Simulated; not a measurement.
# Mg2Rb2Na2, a composed functional: a self-consistent calculation at fixed positions

Program: an electronic-structure code (development build), plane waves with its own PAW datasets. The cell is a known structure type with other elements put in, at an estimated volume. It was generated, and needn't be a real material.

## Input

Lengths are in Å, energies in eV and positions fractional. Keys for the starting density, mixing and convergence are left out.

```yaml
crystal:
  lattice:
    - [4.824972, 0.0, 0.0]
    - [0.0, 4.824972, 0.0]
    - [0.0, 0.0, 8.22411]
  atoms:
    - { symbol: Mg, position: [0.0, 0.0, 0.0] }
    - { symbol: Mg, position: [0.5, 0.5, 0.0] }
    - { symbol: Rb, position: [0.5, 0.0, 0.6456] }
    - { symbol: Rb, position: [0.0, 0.5, 0.3544] }
    - { symbol: Na, position: [0.5, 0.0, 0.2001] }
    - { symbol: Na, position: [0.0, 0.5, 0.7999] }
kpoints:
  mp_grid: { grid: [4, 4, 3], shift: [0.0, 0.0, 0.5] }
magnetization:
  spin_polarized: false
scf:
  occupations: { method: fermi_dirac, width: 0.0373 }
  lower_state_search: "off"
hamiltonian:
  pseudopotentials: { kind: paw }
  xc:
    exchange: { pbe: { weight: 1.0, kappa: 1.238, mu: 0.2395 } }
    correlation: pbesol
basis:
  ecutwfc: 420
```

## Result

- Free energy: -13426.9521 eV per cell, -2237.8254 eV per atom (its zero depends on the PAW datasets)
- Energy extrapolated to zero smearing: -13426.9389 eV per cell
- Valence electrons: 56
- k-points at the start of the run: 12
- Spin: not polarised

Electrons near each atom are the smooth valence density's integral over a sphere (radii in Å: Mg 1.40, Rb 1.40, Na 1.40). The spheres may overlap, only waves up to 11 Å⁻¹ are summed, and the values aren't ionic charges.

| Atom | Electrons |
|---|---|
| Mg 1 | 8.88 |
| Mg 2 | 8.88 |
| Rb 3 | 7.49 |
| Rb 4 | 7.49 |
| Na 5 | 8.41 |
| Na 6 | 8.41 |

Long-wave Fourier components of the smooth valence density, as its integral over the cell times exp(-iG·r), in electrons:

| h k l | d, Å | Re | Im |
|---|---|---|---|
| 0 0 1 | 8.224 | 14.5 | 0.00 |
| 0 1 1 | 4.162 | 0.00 | -5.07 |
| 0 1 -1 | 4.162 | 0.00 | 5.07 |
| 1 0 1 | 4.162 | 0.00 | 5.07 |
| 1 0 -1 | 4.162 | 0.00 | -5.07 |
| 0 0 2 | 4.112 | 1.09 | 0.00 |
| 1 1 0 | 3.412 | -8.61 | 0.00 |
| 1 -1 0 | 3.412 | -8.61 | 0.00 |
| 1 1 1 | 3.151 | 15.6 | 0.00 |
| 1 1 -1 | 3.151 | 15.6 | 0.00 |
| 1 -1 1 | 3.151 | 15.6 | 0.00 |
| 1 -1 -1 | 3.151 | 15.6 | 0.00 |
| 0 1 2 | 3.130 | 0.00 | -16.4 |
| 0 1 -2 | 3.130 | 0.00 | 16.4 |

This state isn't known to be the ground state.
